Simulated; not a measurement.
# S2Nb2Co2, PBE: a self-consistent calculation at fixed positions

Program: an electronic-structure code (development build), plane waves with its own PAW datasets. The cell is a known structure type with other elements put in, at an estimated volume. It was generated, and needn't be a real material.

## Input

Lengths are in Å, energies in eV and positions fractional. Keys for the starting density, mixing and convergence are left out.

```yaml
crystal:
  lattice:
    - [3.338191, 0.0, 0.0]
    - [0.0, 3.338191, 0.0]
    - [0.0, 0.0, 8.123994]
  atoms:
    - { symbol: S, position: [0.0, 0.5, 0.35] }
    - { symbol: S, position: [0.5, 0.0, 0.65] }
    - { symbol: Nb, position: [0.0, 0.5, 0.669] }
    - { symbol: Nb, position: [0.5, 0.0, 0.331] }
    - { symbol: Co, position: [0.0, 0.5, 0.088] }
    - { symbol: Co, position: [0.5, 0.0, 0.912] }
kpoints:
  mp_grid: { grid: [5, 5, 3], shift: [0.0, 0.0, 0.0] }
magnetization:
  spin_polarized: true
  magnetic_field: -25.75
scf:
  occupations: { method: fermi_dirac, width: 0.0623 }
hamiltonian:
  pseudopotentials: { kind: paw }
  xc: pbe
basis:
  ecutwfc: 420
```

## Result

- Free energy: -21160.9231 eV per cell, -3526.8205 eV per atom (its zero depends on the PAW datasets)
- Energy extrapolated to zero smearing: -21160.8887 eV per cell
- Valence electrons: 72
- k-points at the start of the run: 12
- Spin: collinear
- Total spin moment of the cell: about -2.7 μB

Electrons near each atom are the smooth valence density's integral over a sphere (radii in Å: S 1.32, Nb 1.40, Co 1.39). The spheres may overlap, only waves up to 11 Å⁻¹ are summed, and the values aren't ionic charges. The spin moments are the program's own, from other spheres that don't overlap.

| Atom | Electrons | Spin moment, μB |
|---|---|---|
| S 1 | 6.15 | 0.00 |
| S 2 | 6.15 | 0.00 |
| Nb 3 | 11.69 | 0.02 |
| Nb 4 | 11.69 | 0.02 |
| Co 5 | 16.46 | -1.43 |
| Co 6 | 16.46 | -1.43 |

Long-wave Fourier components of the smooth valence density, as its integral over the cell times exp(-iG·r), in electrons:

| h k l | d, Å | Re | Im |
|---|---|---|---|
| 0 0 1 | 8.124 | 9.96 | 0.00 |
| 0 0 2 | 4.062 | 1.10 | 0.00 |
| 0 1 1 | 3.088 | 0.00 | 5.61 |
| 0 1 -1 | 3.088 | 0.00 | -5.61 |
| 1 0 1 | 3.088 | 0.00 | -5.61 |
| 1 0 -1 | 3.088 | 0.00 | 5.61 |
| 0 0 3 | 2.708 | 14.0 | 0.00 |
| 0 1 2 | 2.579 | 0.00 | 26.5 |
| 0 1 -2 | 2.579 | 0.00 | -26.5 |
| 1 0 2 | 2.579 | 0.00 | -26.5 |
| 1 0 -2 | 2.579 | 0.00 | 26.5 |
| 1 1 0 | 2.361 | -34.6 | 0.00 |
| 1 -1 0 | 2.361 | -34.6 | 0.00 |
| 1 1 1 | 2.267 | -11.8 | 0.00 |

This state isn't known to be the ground state.
